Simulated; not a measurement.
# PbTe2O, PBE with spin-orbit coupling: a self-consistent calculation at fixed positions

Program: an electronic-structure code (development build), plane waves with its own PAW datasets. The cell is a known structure type with other elements put in, at an estimated volume. It was generated, and needn't be a real material.

## Input

Lengths are in Å, energies in eV and positions fractional. Keys for the starting density, mixing and convergence are left out.

```yaml
crystal:
  lattice:
    - [1.198268, -4.137959, 0.0]
    - [1.198268, -1.895483, -3.678295]
    - [7.743869, 0.0, 0.0]
  atoms:
    - { symbol: Pb, position: [0.5, 0.5, 0.5] }
    - { symbol: Te, position: [0.75, 0.75, 0.75] }
    - { symbol: Te, position: [0.25, 0.25, 0.25] }
    - { symbol: O, position: [0.0, 0.0, 0.0] }
kpoints:
  mp_grid: { grid: [5, 5, 3], shift: [0.0, 0.0, 0.5] }
magnetization:
  noncollinear: true
  spin_orbit: true
scf:
  occupations: { method: fermi_dirac }
hamiltonian:
  pseudopotentials: { kind: paw_fr }
  xc: pbe
basis:
  ecutwfc: 420
```

## Result

- Free energy: -26473.7256 eV per cell, -6618.4314 eV per atom (its zero depends on the PAW datasets)
- Energy extrapolated to zero smearing: -26473.6559 eV per cell
- Valence electrons: 52
- k-points at the start of the run: 24
- Spin: spinor wavefunctions, with every site's spin moment under 0.01 μB

Electrons near each atom are the smooth valence density's integral over a sphere (radii in Å: Pb 1.40, Te 1.40, O 0.95). The spheres may overlap, only waves up to 11 Å⁻¹ are summed, and the values aren't ionic charges.

| Atom | Electrons |
|---|---|
| Pb 1 | 12.01 |
| Te 2 | 13.87 |
| Te 3 | 13.87 |
| O 4 | 5.22 |

Long-wave Fourier components of the smooth valence density, as its integral over the cell times exp(-iG·r), in electrons:

| h k l | d, Å | Re | Im |
|---|---|---|---|
| 0 0 1 | 7.334 | -6.49 | 0.00 |
| 0 1 0 | 3.678 | -3.99 | 0.00 |
| 1 0 0 | 3.678 | -3.99 | 0.00 |
| 1 1 1 | 3.678 | -3.99 | 0.00 |
| 0 0 2 | 3.667 | -7.80 | 0.00 |
| 1 0 1 | 3.533 | -7.66 | 0.00 |
| 0 1 1 | 3.533 | -7.66 | 0.00 |
| 1 1 0 | 3.533 | -7.66 | 0.00 |
| 0 1 -1 | 3.087 | 31.3 | 0.00 |
| 1 0 -1 | 3.087 | 31.3 | 0.00 |
| 1 1 2 | 3.087 | 31.3 | 0.00 |
| 0 1 2 | 2.846 | -2.75 | 0.00 |
| 1 0 2 | 2.846 | -2.75 | 0.00 |
| 1 1 -1 | 2.846 | -2.74 | 0.00 |

This state isn't known to be the ground state.
